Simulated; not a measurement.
# Br8Pb4, r2SCAN: a self-consistent calculation at fixed positions

Program: an electronic-structure code (development build), plane waves with its own PAW datasets. The cell is a crystal's, with a point defect. It was generated, and needn't be a real material.

## Input

Lengths are in Å, energies in eV and positions fractional. Keys for the starting density, mixing and convergence are left out.

```yaml
crystal:
  lattice:
    - [8.356328, 0.059131, 0.006382]
    - [0.069998, 9.690984, -0.133881]
    - [0.003747, -0.066406, 4.610614]
  atoms:
    - { symbol: Br, position: [0.860764, 0.048093, 0.272634] }
    - { symbol: Pb, position: [0.136794, 0.964379, 0.770971] }
    - { symbol: Br, position: [0.348183, 0.445311, 0.265425] }
    - { symbol: Br, position: [0.655118, 0.57293, 0.743157] }
    - { symbol: Br, position: [0.519155, 0.838609, 0.198778] }
    - { symbol: Br, position: [0.520492, 0.147774, 0.737659] }
    - { symbol: Br, position: [0.993847, 0.669484, 0.215033] }
    - { symbol: Br, position: [0.046278, 0.336632, 0.810765] }
    - { symbol: Pb, position: [0.252407, 0.097016, 0.339718] }
    - { symbol: Br, position: [0.717788, 0.925286, 0.823598] }
    - { symbol: Pb, position: [0.758124, 0.407023, 0.222074] }
    - { symbol: Pb, position: [0.258491, 0.586009, 0.723427] }
kpoints:
  mp_grid: { grid: [2, 2, 4], shift: [0.5, 0.5, 0.5] }
magnetization:
  spin_polarized: false
scf:
  occupations: { method: fermi_dirac, width: 0.0266 }
  lower_state_search: "off"
hamiltonian:
  pseudopotentials: { kind: paw }
  xc: r2scan
basis:
  ecutwfc: 500
```

## Result

- Free energy: -70030.0012 eV per cell, -5835.8334 eV per atom (its zero depends on the PAW datasets)
- Energy extrapolated to zero smearing: -70029.9962 eV per cell
- Valence electrons: 112
- k-points at the start of the run: 8
- Spin: not polarised

Electrons near each atom are the smooth valence density's integral over a sphere (radii in Å: Br 1.40, Pb 1.40). The spheres may overlap, only waves up to 11 Å⁻¹ are summed, and the values aren't ionic charges.

| Atom | Electrons |
|---|---|
| Br 1 | 6.01 |
| Pb 2 | 11.98 |
| Br 3 | 6.17 |
| Br 4 | 6.08 |
| Br 5 | 5.99 |
| Br 6 | 6.06 |
| Br 7 | 6.04 |
| Br 8 | 6.06 |
| Pb 9 | 11.98 |
| Br 10 | 6.01 |
| Pb 11 | 11.72 |
| Pb 12 | 11.83 |

Long-wave Fourier components of the smooth valence density, as the integral over the cell of the density times exp(-iG·r), in electrons:

| h k l | d, Å | Re | Im |
|---|---|---|---|
| 0 1 0 | 9.687 | 2.21 | -2.87 |
| 1 0 0 | 8.356 | 3.52 | -11.1 |
| 1 1 0 | 6.372 | 4.84 | -7.76 |
| 1 -1 0 | 6.283 | 2.67 | -6.46 |
| 0 2 0 | 4.844 | 27.4 | -4.86 |
| 0 0 1 | 4.609 | 0.71 | 1.09 |
| 1 2 0 | 4.217 | -15.6 | -3.86 |
| 0 1 -1 | 4.208 | 6.75 | 1.33 |
| 2 0 0 | 4.178 | -21.2 | -8.87 |
| 1 -2 0 | 4.165 | 20.9 | -8.06 |
| 0 1 1 | 4.117 | -11.0 | 5.75 |
| 1 0 1 | 4.039 | 13.5 | 9.57 |
| 1 0 -1 | 4.033 | -9.12 | 7.28 |
| 2 1 0 | 3.856 | 10.7 | -3.73 |

This state isn't known to be the ground state.
